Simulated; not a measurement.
# CeV2As2, PBE +U: a self-consistent calculation at fixed positions

Program: an electronic-structure code (development build), plane waves with its own PAW datasets. The cell is a known structure type with other elements put in, at an estimated volume. It was generated, and needn't be a real material.

## Input

Lengths are in Å, energies in eV and positions fractional. Keys for the starting density, mixing and convergence are left out.

```yaml
crystal:
  lattice:
    - [-2.77334852, 2.74523872, 0.0]
    - [0.0, 2.74523872, 6.02092054]
    - [2.77334852, 2.74523872, 0.0]
  atoms:
    - { symbol: Ce, position: [0.0, 0.0, 0.0] }
    - { symbol: V, position: [0.75, 0.5, 0.25] }
    - { symbol: V, position: [0.25, 0.5, 0.75] }
    - { symbol: As, position: [0.6368, 0.7264, 0.6368] }
    - { symbol: As, position: [0.3632, 0.2736, 0.3632] }
kpoints:
  mp_grid: { grid: [5, 3, 5], shift: [0.0, 0.5, 0.0] }
magnetization:
  spin_polarized: true
scf:
  occupations: { method: fermi_dirac }
hamiltonian:
  pseudopotentials: { kind: paw }
  xc: pbe
  hubbard:
    projectors: all-electron-ortho-atomic
    sites: [{ species: Ce, l: f, u_eff: 6.58 }]
basis:
  ecutwfc: 420
```

## Result

- Free energy: -22115.2936 eV per cell, -4423.0587 eV per atom (its zero depends on the PAW datasets)
- Energy extrapolated to zero smearing: -22115.2381 eV per cell
- Valence electrons: 68
- k-points at the start of the run: 24
- Spin: collinear
- Total spin moment of the cell: about 1.0 μB

Electrons near each atom are the smooth valence density's integral over a sphere (radii in Å: Ce 1.40, V 1.40, As 1.40). The spheres may overlap, only waves up to 11 Å⁻¹ are summed, and the values aren't ionic charges. The spin moments are the program's own, from other spheres that don't overlap.

| Atom | Electrons | Spin moment, μB |
|---|---|---|
| Ce 1 | 9.31 | 1.01 |
| V 2 | 12.63 | -0.04 |
| V 3 | 12.63 | -0.04 |
| As 4 | 14.60 | 0.00 |
| As 5 | 14.60 | 0.00 |

Eigenvalues of the Hubbard occupation matrices (spin up; spin down):

- Ce 1 4f: 0.00 0.00 0.00 0.01 0.01 0.01 0.99; 0.00 0.00 0.00 0.00 0.00 0.01 0.01

Long-wave Fourier components of the smooth valence density, as its integral over the cell times exp(-iG·r), in electrons:

| h k l | d, Å | Re | Im |
|---|---|---|---|
| 0 1 0 | 6.021 | -17.8 | 0.00 |
| 0 0 1 | 3.712 | -8.68 | 0.00 |
| 0 1 1 | 3.712 | -8.68 | 0.00 |
| 1 0 0 | 3.712 | -8.68 | 0.00 |
| 1 1 0 | 3.712 | -8.68 | 0.00 |
| 0 2 0 | 3.010 | 2.01 | 0.00 |
| 0 1 -1 | 2.798 | 20.3 | 0.00 |
| 0 2 1 | 2.798 | 20.3 | 0.00 |
| 1 2 0 | 2.798 | 20.3 | 0.00 |
| 1 -1 0 | 2.798 | 20.3 | 0.00 |
| 1 0 -1 | 2.773 | 7.33 | 0.00 |
| 1 1 1 | 2.745 | 7.23 | 0.00 |
| 1 1 -1 | 2.519 | 15.0 | 0.00 |
| 1 -1 -1 | 2.519 | 15.0 | 0.00 |

This state isn't known to be the ground state. An open f shell has many self-consistent states, and a run often ends in a higher one.
